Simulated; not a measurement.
# HoSi2Mn2, r2SCAN: a self-consistent calculation at fixed positions

Program: an electronic-structure code (development build), plane waves with its own PAW datasets. The cell is strained, with displaced atoms. It was generated, and needn't be a real material.

## Input

Lengths are in Å, energies in eV and positions fractional. Keys for the starting density, mixing and convergence are left out.

```yaml
crystal:
  lattice:
    - [-0.012297, 3.971389, 0.036629]
    - [3.917416, -0.012297, -0.031183]
    - [1.994137, 1.930708, -5.21678]
  atoms:
    - { symbol: Ho, position: [0.983115, 0.023718, 0.983343] }
    - { symbol: Si, position: [0.367808, 0.316058, 0.26114] }
    - { symbol: Si, position: [0.590336, 0.64258, 0.769334] }
    - { symbol: Mn, position: [0.708524, 0.231735, 0.500556] }
    - { symbol: Mn, position: [0.257545, 0.728197, 0.501397] }
kpoints:
  mp_grid: { grid: [5, 5, 4], shift: [0.5, 0.5, 0.5] }
magnetization:
  spin_polarized: false
scf:
  occupations: { method: fermi_dirac }
  lower_state_search: standard
hamiltonian:
  pseudopotentials: { kind: paw }
  xc: r2scan
basis:
  ecutwfc: 500
```

## Result

- Free energy: -20414.8509 eV per cell, -4082.9702 eV per atom (its zero depends on the PAW datasets)
- Energy extrapolated to zero smearing: -20414.5797 eV per cell
- Valence electrons: 59
- k-points at the start of the run: 50
- Spin: not polarised

Electrons near each atom are the smooth valence density's integral over a sphere (radii in Å: Ho 1.40, Si 1.40, Mn 1.40). The spheres may overlap, only waves up to 11 Å⁻¹ are summed, and the values aren't ionic charges.

| Atom | Electrons |
|---|---|
| Ho 1 | 18.91 |
| Si 2 | 3.88 |
| Si 3 | 3.74 |
| Mn 4 | 14.87 |
| Mn 5 | 14.85 |

Long-wave Fourier components of the smooth valence density, as the integral over the cell of the density times exp(-iG·r), in electrons:

| h k l | d, Å | Re | Im |
|---|---|---|---|
| 0 0 1 | 5.218 | -8.68 | 2.00 |
| 1 0 0 | 3.734 | 9.01 | 0.89 |
| 1 0 1 | 3.689 | 16.3 | 3.51 |
| 0 1 1 | 3.687 | 12.4 | -0.78 |
| 0 1 0 | 3.648 | 13.1 | -2.55 |
| 1 -1 0 | 2.797 | -5.53 | 3.63 |
| 1 1 1 | 2.780 | -4.66 | -3.35 |
| 1 0 -1 | 2.641 | 16.1 | 0.56 |
| 0 1 2 | 2.622 | 12.8 | 0.67 |
| 0 0 2 | 2.609 | 29.4 | 2.59 |
| 1 0 2 | 2.593 | 9.50 | 3.40 |
| 0 1 -1 | 2.581 | 13.0 | -2.75 |
| 1 -1 -1 | 2.491 | 30.0 | 1.56 |
| 1 1 0 | 2.455 | 28.7 | 3.59 |

This state isn't known to be the ground state. Spin polarisation was switched off, and a magnetic state may lie much lower.
